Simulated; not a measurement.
# Bi2Te6S3, PBE: a self-consistent calculation at fixed positions

Program: an electronic-structure code (development build), plane waves with its own PAW datasets. The cell is a known structure type with other elements put in, then strained and with its atoms displaced. It was generated, and needn't be a real material.

## Input

Lengths are in Å, energies in eV and positions fractional. Keys for the starting density, mixing and convergence are left out.

```yaml
crystal:
  lattice:
    - [2.081641, 3.597311, 0.000341]
    - [-2.070998, 3.591166, 0.00875]
    - [-0.044161, -2.37081, 20.222434]
  atoms:
    - { symbol: Bi, position: [0.991342, 0.928828, 0.984259] }
    - { symbol: Te, position: [0.037004, 0.208296, 0.251604] }
    - { symbol: Te, position: [0.288734, 0.39851, 0.065984] }
    - { symbol: Te, position: [0.635187, 0.594224, 0.909273] }
    - { symbol: Bi, position: [0.289799, 0.286907, 0.819721] }
    - { symbol: Te, position: [0.987157, 0.912306, 0.724974] }
    - { symbol: Te, position: [0.823468, 0.83353, 0.439506] }
    - { symbol: S, position: [0.700455, 0.7304, 0.202741] }
    - { symbol: S, position: [0.40721, 0.446609, 0.366731] }
    - { symbol: Te, position: [0.214313, 0.179436, 0.562672] }
    - { symbol: S, position: [0.523357, 0.548967, 0.65123] }
kpoints:
  mp_grid: { grid: [5, 5, 1], shift: [0.5, 0.0, 0.0] }
magnetization:
  spin_polarized: false
scf:
  occupations: { method: fermi_dirac }
  lower_state_search: "off"
hamiltonian:
  pseudopotentials: { kind: paw }
  xc: pbe
basis:
  ecutwfc: 420
```

## Result

- Free energy: -69374.2438 eV per cell, -6306.7494 eV per atom (its zero depends on the PAW datasets)
- Energy extrapolated to zero smearing: -69374.1249 eV per cell
- Valence electrons: 144
- k-points at the start of the run: 13
- Spin: not polarised

Electrons near each atom are the smooth valence density's integral over a sphere (radii in Å: Bi 1.40, Te 1.40, S 1.32). The spheres may overlap, only waves up to 11 Å⁻¹ are summed, and the values aren't ionic charges.

| Atom | Electrons |
|---|---|
| Bi 1 | 13.05 |
| Te 2 | 14.14 |
| Te 3 | 14.21 |
| Te 4 | 14.36 |
| Bi 5 | 12.89 |
| Te 6 | 14.09 |
| Te 7 | 13.84 |
| S 8 | 5.41 |
| S 9 | 5.11 |
| Te 10 | 13.85 |
| S 11 | 5.17 |

Long-wave Fourier components of the smooth valence density, as its integral over the cell times exp(-iG·r), in electrons:

| h k l | d, Å | Re | Im |
|---|---|---|---|
| 0 0 1 | 20.225 | 11.1 | 11.8 |
| 0 0 2 | 10.113 | 6.47 | 8.53 |
| 0 0 3 | 6.742 | 3.02 | 4.43 |
| 0 0 4 | 5.056 | 16.7 | 2.83 |
| 0 0 5 | 4.045 | 5.42 | -12.3 |
| 1 0 0 | 3.594 | 18.4 | -11.4 |
| 1 1 -1 | 3.587 | 13.8 | -4.64 |
| 0 1 0 | 3.586 | 3.66 | -7.37 |
| 1 0 -1 | 3.576 | -10.0 | 0.72 |
| 1 1 0 | 3.570 | -6.20 | 5.67 |
| 0 1 -1 | 3.564 | -9.62 | -3.79 |
| 1 0 1 | 3.501 | -0.11 | -7.77 |
| 0 1 1 | 3.498 | -19.9 | 3.72 |
| 1 1 -2 | 3.495 | -5.82 | 11.7 |

This state isn't known to be the ground state.
